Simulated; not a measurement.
# Pd2Sr2, PBE +U: a self-consistent calculation at fixed positions

Program: an electronic-structure code (development build), plane waves with its own PAW datasets. The cell is a known structure type with other elements put in, at an estimated volume. It was generated, and needn't be a real material.

## Input

Lengths are in Å, energies in eV and positions fractional. Keys for the starting density, mixing and convergence are left out.

```yaml
crystal:
  lattice:
    - [0.0, 5.453956, 5.453956]
    - [2.726978, 0.0, 2.726978]
    - [2.726978, 2.726978, 0.0]
  atoms:
    - { symbol: Pd, position: [0.25, 0.5, 0.5] }
    - { symbol: Pd, position: [0.75, 0.5, 0.5] }
    - { symbol: Sr, position: [0.0, 0.0, 0.0] }
    - { symbol: Sr, position: [0.5, 0.0, 0.0] }
kpoints:
  mp_grid: { grid: [3, 6, 6], shift: [0.5, 0.0, 0.0] }
magnetization:
  spin_polarized: true
  magnetic_field: -67.3
scf:
  occupations: { method: fermi_dirac }
hamiltonian:
  pseudopotentials: { kind: paw }
  xc: pbe
  hubbard:
    projectors: all-electron-ortho-atomic
    sites: [{ species: Pd, l: d, u_eff: 1.03 }]
basis:
  ecutwfc: 420
```

## Result

- Free energy: -21033.1104 eV per cell, -5258.2776 eV per atom (its zero depends on the PAW datasets)
- Energy extrapolated to zero smearing: -21033.1023 eV per cell
- Valence electrons: 56
- k-points at the start of the run: 56 (the crystal's symmetry wasn't imposed)
- Spin: collinear, with every site's spin moment under 0.01 μB

Electrons near each atom are the smooth valence density's integral over a sphere (radii in Å: Pd 1.40, Sr 1.40). The spheres may overlap, only waves up to 11 Å⁻¹ are summed, and the values aren't ionic charges.

| Atom | Electrons |
|---|---|
| Pd 1 | 17.53 |
| Pd 2 | 17.53 |
| Sr 3 | 8.44 |
| Sr 4 | 8.44 |

Long-wave Fourier components of the smooth valence density, as the integral over the cell of the density times exp(-iG·r), in electrons:

| h k l | d, Å | Re | Im |
|---|---|---|---|
| 0 0 1 | 3.149 | -14.5 | 0.00 |
| 0 1 0 | 3.149 | -14.5 | 0.00 |
| 2 0 0 | 3.149 | -14.5 | 0.00 |
| 2 1 1 | 3.149 | -14.5 | 0.00 |
| 0 1 1 | 2.727 | 29.8 | 0.00 |
| 2 0 1 | 2.727 | 29.8 | 0.00 |
| 2 1 0 | 2.727 | 29.8 | 0.00 |
| 0 1 -1 | 1.928 | 18.2 | 0.00 |
| 2 0 -1 | 1.928 | 18.2 | 0.00 |
| 2 1 2 | 1.928 | 18.2 | 0.00 |
| 2 2 1 | 1.928 | 18.2 | 0.00 |
| 2 -1 0 | 1.928 | 18.2 | 0.00 |
| 4 1 1 | 1.928 | 18.2 | 0.00 |
| 0 1 2 | 1.644 | -7.98 | 0.00 |

This state isn't known to be the ground state.
